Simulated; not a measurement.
# Gd4Se4, PBE: a self-consistent calculation at fixed positions

Program: an electronic-structure code (development build), plane waves with its own PAW datasets. The cell is strained, with displaced atoms. It was generated, and needn't be a real material.

## Input

Lengths are in Å, energies in eV and positions fractional. Keys for the starting density, mixing and convergence are left out.

```yaml
crystal:
  lattice:
    - [-5.754515, 0.004122, 0.056273]
    - [-0.056273, -0.003428, 5.810864]
    - [2.901272, 5.76957, -2.936996]
  atoms:
    - { symbol: Gd, position: [0.974264, 0.026856, 0.970637] }
    - { symbol: Gd, position: [0.531105, 0.494801, 0.980499] }
    - { symbol: Gd, position: [0.753093, 0.275616, 0.513138] }
    - { symbol: Gd, position: [0.234704, 0.739713, 0.475015] }
    - { symbol: Se, position: [0.790265, 0.701592, 0.49013] }
    - { symbol: Se, position: [0.279479, 0.2923, 0.509472] }
    - { symbol: Se, position: [0.949314, 0.483184, 0.977028] }
    - { symbol: Se, position: [0.498915, 0.022286, 0.996059] }
kpoints:
  mp_grid: { grid: [4, 4, 3], shift: [0.5, 0.5, 0.0] }
magnetization:
  spin_polarized: false
scf:
  occupations: { method: fermi_dirac }
  lower_state_search: "off"
hamiltonian:
  pseudopotentials: { kind: paw }
  xc: pbe
basis:
  ecutwfc: 420
```

## Result

- Free energy: -59191.1481 eV per cell, -7398.8935 eV per atom (its zero depends on the PAW datasets)
- Energy extrapolated to zero smearing: -59189.5288 eV per cell
- Valence electrons: 136
- k-points at the start of the run: 24
- Spin: not polarised

Electrons near each atom are the smooth valence density's integral over a sphere (radii in Å: Gd 1.40, Se 1.40). The spheres may overlap, only waves up to 11 Å⁻¹ are summed, and the values aren't ionic charges.

| Atom | Electrons |
|---|---|
| Gd 1 | 15.96 |
| Gd 2 | 16.09 |
| Gd 3 | 16.04 |
| Gd 4 | 15.98 |
| Se 5 | 15.32 |
| Se 6 | 15.26 |
| Se 7 | 15.45 |
| Se 8 | 15.20 |

Long-wave Fourier components of the smooth valence density, as its integral over the cell times exp(-iG·r), in electrons:

| h k l | d, Å | Re | Im |
|---|---|---|---|
| 0 0 1 | 5.770 | -0.22 | 5.93 |
| 0 1 -1 | 5.192 | 5.00 | -5.39 |
| 0 1 0 | 5.187 | -11.4 | -6.39 |
| 1 0 0 | 5.152 | 1.97 | 9.36 |
| 1 0 -1 | 5.146 | -0.27 | 7.50 |
| 1 1 -1 | 4.129 | -1.03 | -11.7 |
| 1 -1 0 | 4.049 | -2.47 | -11.4 |
| 1 1 0 | 3.358 | 1.17 | -0.94 |
| 1 1 -2 | 3.357 | -1.60 | -5.57 |
| 1 -1 1 | 3.317 | -0.23 | 6.50 |
| 1 -1 -1 | 3.312 | 0.41 | 1.78 |
| 0 1 -2 | 3.209 | -2.30 | -3.86 |
| 0 1 1 | 3.206 | 13.3 | -5.63 |
| 1 0 1 | 3.200 | -5.19 | 8.93 |

This state isn't known to be the ground state.
